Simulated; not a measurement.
# ScMn4Al8, r2SCAN: a self-consistent calculation at fixed positions

Program: an electronic-structure code (development build), plane waves with its own PAW datasets. The cell is disordered. It was generated, and needn't be a real material.

## Input

Lengths are in Å, energies in eV and positions fractional. Keys for the starting density, mixing and convergence are left out.

```yaml
crystal:
  lattice:
    - [5.917683, -1.189721, -0.193416]
    - [-0.059506, 5.772362, 0.242317]
    - [-0.067084, -1.00551, 6.268141]
  atoms:
    - { symbol: Sc, position: [0.276738, 0.836129, 0.926329] }
    - { symbol: Mn, position: [0.439145, 0.293805, 0.791842] }
    - { symbol: Mn, position: [0.220043, 0.505366, 0.532843] }
    - { symbol: Mn, position: [0.803383, 0.73436, 0.635961] }
    - { symbol: Mn, position: [0.793551, 0.272054, 0.540927] }
    - { symbol: Al, position: [0.267388, 0.117067, 0.316988] }
    - { symbol: Al, position: [0.578276, 0.487425, 0.303647] }
    - { symbol: Al, position: [0.469878, 0.916719, 0.544163] }
    - { symbol: Al, position: [0.812716, 0.020018, 0.183724] }
    - { symbol: Al, position: [0.017711, 0.725173, 0.29038] }
    - { symbol: Al, position: [0.990526, 0.130936, 0.845618] }
    - { symbol: Al, position: [0.211959, 0.42824, 0.112629] }
    - { symbol: Al, position: [0.81651, 0.457061, 0.993656] }
kpoints:
  mp_grid: { grid: [3, 3, 3], shift: [0.0, 0.0, 0.5] }
magnetization:
  spin_polarized: false
scf:
  occupations: { method: fermi_dirac }
  lower_state_search: "off"
hamiltonian:
  pseudopotentials: { kind: paw }
  xc: r2scan
basis:
  ecutwfc: 500
```

## Result

- Free energy: -22070.7054 eV per cell, -1697.7466 eV per atom (its zero depends on the PAW datasets)
- Energy extrapolated to zero smearing: -22070.4701 eV per cell
- Valence electrons: 95
- k-points at the start of the run: 14
- Spin: not polarised

Electrons near each atom are the smooth valence density's integral over a sphere (radii in Å: Sc 1.40, Mn 1.40, Al 1.40). The spheres may overlap, only waves up to 11 Å⁻¹ are summed, and the values aren't ionic charges.

| Atom | Electrons |
|---|---|
| Sc 1 | 9.56 |
| Mn 2 | 14.39 |
| Mn 3 | 14.51 |
| Mn 4 | 14.33 |
| Mn 5 | 14.48 |
| Al 6 | 2.42 |
| Al 7 | 2.35 |
| Al 8 | 2.34 |
| Al 9 | 2.09 |
| Al 10 | 2.58 |
| Al 11 | 2.42 |
| Al 12 | 2.62 |
| Al 13 | 2.38 |

Long-wave Fourier components of the smooth valence density, as its integral over the cell times exp(-iG·r), in electrons:

| h k l | d, Å | Re | Im |
|---|---|---|---|
| 0 0 1 | 6.301 | -22.0 | 27.3 |
| 1 0 0 | 5.903 | -1.26 | -1.51 |
| 0 1 0 | 5.609 | -15.0 | -6.18 |
| 1 -1 0 | 4.577 | -2.80 | -4.45 |
| 0 1 -1 | 4.468 | 12.6 | 8.29 |
| 1 0 -1 | 4.388 | -7.19 | -6.96 |
| 1 0 1 | 4.232 | -11.0 | -21.5 |
| 0 1 1 | 3.957 | 17.4 | 0.28 |
| 1 -1 1 | 3.835 | 12.8 | -6.06 |
| 1 1 0 | 3.695 | 1.77 | 15.6 |
| 1 -1 -1 | 3.584 | -6.68 | -20.0 |
| 1 1 -1 | 3.341 | 13.9 | -4.51 |
| 0 0 2 | 3.151 | 11.5 | -9.15 |
| 1 1 1 | 3.054 | -6.52 | -12.9 |

This state isn't known to be the ground state.
